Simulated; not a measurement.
# Ce2Zn4Mg2, r2SCAN: a self-consistent calculation at fixed positions

Program: an electronic-structure code (development build), plane waves with its own PAW datasets. The cell is strained, with displaced atoms. It was generated, and needn't be a real material.

## Input

Lengths are in Å, energies in eV and positions fractional. Keys for the starting density, mixing and convergence are left out.

```yaml
crystal:
  lattice:
    - [-3.714988, 0.038183, 3.654048]
    - [3.677815, 0.009835, 3.616875]
    - [-0.028349, 7.044631, 0.048018]
  atoms:
    - { symbol: Ce, position: [0.985113, 0.988239, 0.990208] }
    - { symbol: Ce, position: [0.49422, 0.496562, 0.485595] }
    - { symbol: Zn, position: [0.981404, 0.471309, 0.260673] }
    - { symbol: Zn, position: [0.481663, 0.013806, 0.742829] }
    - { symbol: Zn, position: [0.998584, 0.49402, 0.770535] }
    - { symbol: Zn, position: [0.528109, 0.99105, 0.277055] }
    - { symbol: Mg, position: [0.988834, 0.986468, 0.493075] }
    - { symbol: Mg, position: [0.50601, 0.526031, 0.000211] }
kpoints:
  mp_grid: { grid: [4, 4, 3], shift: [0.0, 0.0, 0.5] }
magnetization:
  spin_polarized: false
scf:
  occupations: { method: fermi_dirac }
  lower_state_search: standard
hamiltonian:
  pseudopotentials: { kind: paw }
  xc: r2scan
basis:
  ecutwfc: 500
```

## Result

- Free energy: -30336.3305 eV per cell, -3792.0413 eV per atom (its zero depends on the PAW datasets)
- Energy extrapolated to zero smearing: -30336.1003 eV per cell
- Valence electrons: 92
- k-points at the start of the run: 26
- Spin: not polarised

Electrons near each atom are the smooth valence density's integral over a sphere (radii in Å: Ce 1.40, Zn 1.40, Mg 1.40). The spheres may overlap, only waves up to 11 Å⁻¹ are summed, and the values aren't ionic charges.

| Atom | Electrons |
|---|---|
| Ce 1 | 9.28 |
| Ce 2 | 9.30 |
| Zn 3 | 11.14 |
| Zn 4 | 11.12 |
| Zn 5 | 11.13 |
| Zn 6 | 11.17 |
| Mg 7 | 8.82 |
| Mg 8 | 8.80 |

Long-wave Fourier components of the smooth valence density, as its integral over the cell times exp(-iG·r), in electrons:

| h k l | d, Å | Re | Im |
|---|---|---|---|
| 0 0 1 | 7.044 | -1.67 | -0.62 |
| 1 0 0 | 5.210 | 0.11 | 3.38 |
| 0 1 0 | 5.158 | 0.18 | -0.02 |
| 1 0 1 | 4.219 | 4.39 | 0.89 |
| 0 1 1 | 4.169 | -4.90 | 2.07 |
| 1 0 -1 | 4.159 | -3.48 | -0.19 |
| 0 1 -1 | 4.153 | -4.91 | 0.56 |
| 1 -1 0 | 3.696 | -9.50 | 2.21 |
| 1 1 0 | 3.635 | -9.87 | -1.31 |
| 0 0 2 | 3.522 | -9.44 | 8.22 |
| 1 -1 1 | 3.283 | 5.37 | 0.17 |
| 1 -1 -1 | 3.263 | -2.85 | 1.41 |
| 1 1 1 | 3.248 | 0.33 | -3.07 |
| 1 1 -1 | 3.213 | 2.04 | -1.12 |

This state isn't known to be the ground state.
